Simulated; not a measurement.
# Te2W2, r2SCAN: a self-consistent calculation at fixed positions

Program: an electronic-structure code (development build), plane waves with its own PAW datasets. The cell is a known structure type with other elements put in, at an estimated volume. It was generated, and needn't be a real material.

## Input

Lengths are in Å, energies in eV and positions fractional. Keys for the starting density, mixing and convergence are left out.

```yaml
crystal:
  lattice:
    - [3.89531923, 0.0, 0.0]
    - [-1.94766012, 3.37344552, 0.0]
    - [0.0, 0.0, 6.4918609]
  atoms:
    - { symbol: Te, position: [0.3333, 0.6667, 0.25] }
    - { symbol: Te, position: [0.6666, 0.3333, 0.75] }
    - { symbol: W, position: [0.0, 0.0, 0.0] }
    - { symbol: W, position: [0.0, 0.0, 0.5] }
kpoints:
  mp_grid: { grid: [5, 5, 3], shift: [0.0, 0.0, 0.0] }
magnetization:
  spin_polarized: false
scf:
  occupations: { method: fermi_dirac }
  lower_state_search: "off"
hamiltonian:
  pseudopotentials: { kind: paw }
  xc: r2scan
basis:
  ecutwfc: 500
```

## Result

- Free energy: -34779.9533 eV per cell, -8694.9883 eV per atom (its zero depends on the PAW datasets)
- Energy extrapolated to zero smearing: -34779.8484 eV per cell
- Valence electrons: 60
- k-points at the start of the run: 18
- Spin: not polarised

Electrons near each atom are the smooth valence density's integral over a sphere (radii in Å: Te 1.40, W 1.40). The spheres may overlap, only waves up to 11 Å⁻¹ are summed, and the values aren't ionic charges.

| Atom | Electrons |
|---|---|
| Te 1 | 14.37 |
| Te 2 | 14.37 |
| W 3 | 12.42 |
| W 4 | 12.42 |

Long-wave Fourier components of the smooth valence density, as its integral over the cell times exp(-iG·r), in electrons:

| h k l | d, Å | Re | Im |
|---|---|---|---|
| 0 1 0 | 3.373 | 6.32 | 0.00 |
| 1 0 0 | 3.373 | 6.31 | 0.00 |
| 1 -1 0 | 3.373 | 6.31 | 0.00 |
| 0 0 2 | 3.246 | -3.91 | 0.00 |
| 0 1 1 | 2.993 | 16.1 | 0.00 |
| 0 1 -1 | 2.993 | -16.1 | 0.00 |
| 1 0 1 | 2.993 | -16.1 | -0.01 |
| 1 0 -1 | 2.993 | 16.1 | 0.01 |
| 1 -1 1 | 2.993 | 16.1 | 0.01 |
| 1 -1 -1 | 2.993 | -16.1 | -0.01 |
| 0 1 2 | 2.339 | 17.7 | 0.00 |
| 0 1 -2 | 2.339 | 17.7 | 0.00 |
| 1 0 2 | 2.339 | 17.7 | 0.00 |
| 1 0 -2 | 2.339 | 17.7 | 0.00 |

This state isn't known to be the ground state.
